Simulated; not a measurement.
# Sc2Co4, LDA: a self-consistent calculation at fixed positions

Program: an electronic-structure code (development build), plane waves with its own PAW datasets. The cell is strained, with displaced atoms. It was generated, and needn't be a real material.

## Input

Lengths are in Å, energies in eV and positions fractional. Keys for the starting density, mixing and convergence are left out.

```yaml
crystal:
  lattice:
    - [-0.102616, 3.618636, 3.470773]
    - [3.448443, -0.003264, 3.371422]
    - [3.476184, 3.547025, -0.031005]
  atoms:
    - { symbol: Sc, position: [0.009296, 0.999448, 0.995829] }
    - { symbol: Sc, position: [0.238325, 0.251542, 0.253156] }
    - { symbol: Co, position: [0.62612, 0.643961, 0.631918], spin: 3, spin_axis: [0.69993, 0.71419, -0.00624] }
    - { symbol: Co, position: [0.147114, 0.627224, 0.61554], spin: -3, spin_axis: [0.69993, 0.71419, -0.00624] }
    - { symbol: Co, position: [0.628185, 0.62513, 0.13699], spin: 3, spin_axis: [0.69993, 0.71419, -0.00624] }
    - { symbol: Co, position: [0.620453, 0.126452, 0.612874], spin: -3, spin_axis: [0.69993, 0.71419, -0.00624] }
kpoints:
  mp_grid: { grid: [4, 5, 5], shift: [0.5, 0.5, 0.5] }
magnetization:
  noncollinear: true
  spin_orbit: false
scf:
  occupations: { method: fermi_dirac }
hamiltonian:
  pseudopotentials: { kind: paw }
  xc: lda
basis:
  ecutwfc: 420
```

## Result

- Free energy: -24430.8007 eV per cell, -4071.8001 eV per atom (its zero depends on the PAW datasets)
- Energy extrapolated to zero smearing: -24430.6701 eV per cell
- Valence electrons: 90
- k-points at the start of the run: 50
- Spin: spinor wavefunctions
- Total spin moment of the cell: about (2.4, 2.4, 0.0) μB

Electrons near each atom are the smooth valence density's integral over a sphere (radii in Å: Sc 1.40, Co 1.39). The spheres may overlap, only waves up to 11 Å⁻¹ are summed, and the values aren't ionic charges. The spin moments are the program's own, under a smooth weight round each atom that overlaps its neighbours', so an atom can show some of a neighbour's spin and they needn't add up to the total.

| Atom | Electrons | Spin moment (x, y, z), μB |
|---|---|---|
| Sc 1 | 9.56 | -0.12, -0.12, 0.00 |
| Sc 2 | 9.57 | -0.12, -0.12, 0.00 |
| Co 3 | 16.87 | 0.74, 0.76, -0.01 |
| Co 4 | 16.86 | 0.58, 0.59, -0.01 |
| Co 5 | 16.84 | 0.70, 0.71, -0.01 |
| Co 6 | 16.88 | 0.73, 0.75, -0.01 |

Long-wave Fourier components of the smooth valence density, as its integral over the cell times exp(-iG·r), in electrons:

| h k l | d, Å | Re | Im |
|---|---|---|---|
| 1 0 0 | 4.159 | -13.3 | 10.6 |
| 0 0 1 | 4.049 | -14.2 | 10.8 |
| 0 1 0 | 4.002 | -11.1 | 13.6 |
| 1 1 1 | 3.999 | -12.0 | -13.3 |
| 1 0 1 | 3.583 | 3.15 | -0.61 |
| 0 1 1 | 3.511 | -1.47 | 0.54 |
| 1 1 0 | 3.434 | -0.18 | -0.87 |
| 1 -1 0 | 2.534 | 10.7 | 2.17 |
| 2 1 1 | 2.503 | 10.8 | 4.87 |
| 1 0 -1 | 2.502 | 10.7 | 1.53 |
| 1 1 2 | 2.482 | 10.7 | 5.98 |
| 0 1 -1 | 2.456 | 10.4 | -1.62 |
| 1 2 1 | 2.411 | 10.5 | -0.01 |
| 2 0 1 | 2.180 | 18.4 | 18.2 |

This state isn't known to be the ground state.
